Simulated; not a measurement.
# CuLi2O2, r2SCANh: a self-consistent calculation at fixed positions

Program: an electronic-structure code (development build), plane waves with its own PAW datasets. The cell is a known structure type with other elements put in, at an estimated volume. It was generated, and needn't be a real material.

## Input

Lengths are in Å, energies in eV and positions fractional. Keys for the starting density, mixing and convergence are left out.

```yaml
crystal:
  lattice:
    - [0.0, 2.98161772, 0.0]
    - [3.74831979, 0.0, 0.0]
    - [1.87415939, 1.49080936, -4.68740419]
  atoms:
    - { symbol: Cu, position: [0.0, 0.0, 0.0], spin: 1.0 }
    - { symbol: Li, position: [0.265, 0.265, 0.47] }
    - { symbol: Li, position: [0.735, 0.735, 0.53] }
    - { symbol: O, position: [0.643, 0.143, 0.714] }
    - { symbol: O, position: [0.357, 0.857, 0.286] }
kpoints:
  mp_grid: { grid: [4, 3, 2], shift: [0, 0, 0] }
magnetization:
  spin_polarized: true
scf:
  occupations: { method: fermi_dirac }
hamiltonian:
  pseudopotentials: { kind: paw }
  xc: r2scanh
basis:
  ecutwfc: 500
```

## Result

The hybrid ran on the mesh above. Its free energy and density were then corrected to a 6×5×4 mesh, by adding the change that an r2SCAN run showed between the two meshes.

- Free energy: -8179.8370 eV per cell, -1635.9674 eV per atom (its zero depends on the PAW datasets)
- Valence electrons: 37
- k-points at the start of the run: 14
- Spin: collinear
- Total spin moment of the cell: about 1.0 μB

Electrons near each atom are the smooth valence density's integral over a sphere (radii in Å: Cu 1.40, Li 1.40, O 0.95). The spheres may overlap, only waves up to 11 Å⁻¹ are summed, and the values aren't ionic charges. The spin moments are the program's own, from other spheres that don't overlap.

| Atom | Electrons | Spin moment, μB |
|---|---|---|
| Cu 1 | 18.74 | 0.69 |
| Li 2 | 3.87 | 0.00 |
| Li 3 | 3.87 | 0.00 |
| O 4 | 5.74 | 0.17 |
| O 5 | 5.74 | 0.17 |

Long-wave Fourier components of the smooth valence density, as its integral over the cell times exp(-iG·r), in electrons:

| h k l | d, Å | Re | Im |
|---|---|---|---|
| 0 0 1 | 4.687 | 9.61 | 0.00 |
| 0 1 0 | 3.480 | 21.1 | 0.00 |
| 0 1 1 | 3.480 | 21.1 | 0.00 |
| 1 0 0 | 2.841 | 8.25 | 0.00 |
| 1 0 1 | 2.841 | 8.25 | 0.00 |
| 0 1 2 | 2.400 | 6.92 | 0.00 |
| 0 1 -1 | 2.400 | 6.92 | 0.00 |
| 0 0 2 | 2.344 | 9.20 | 0.00 |
| 1 1 1 | 2.333 | 8.65 | 0.00 |
| 1 -1 0 | 2.333 | 8.65 | 0.00 |
| 1 0 2 | 2.157 | 19.1 | 0.00 |
| 1 0 -1 | 2.157 | 19.1 | 0.00 |
| 1 -1 1 | 2.089 | 10.2 | 0.00 |
| 1 1 2 | 2.089 | 10.2 | 0.00 |

This state isn't known to be the ground state.
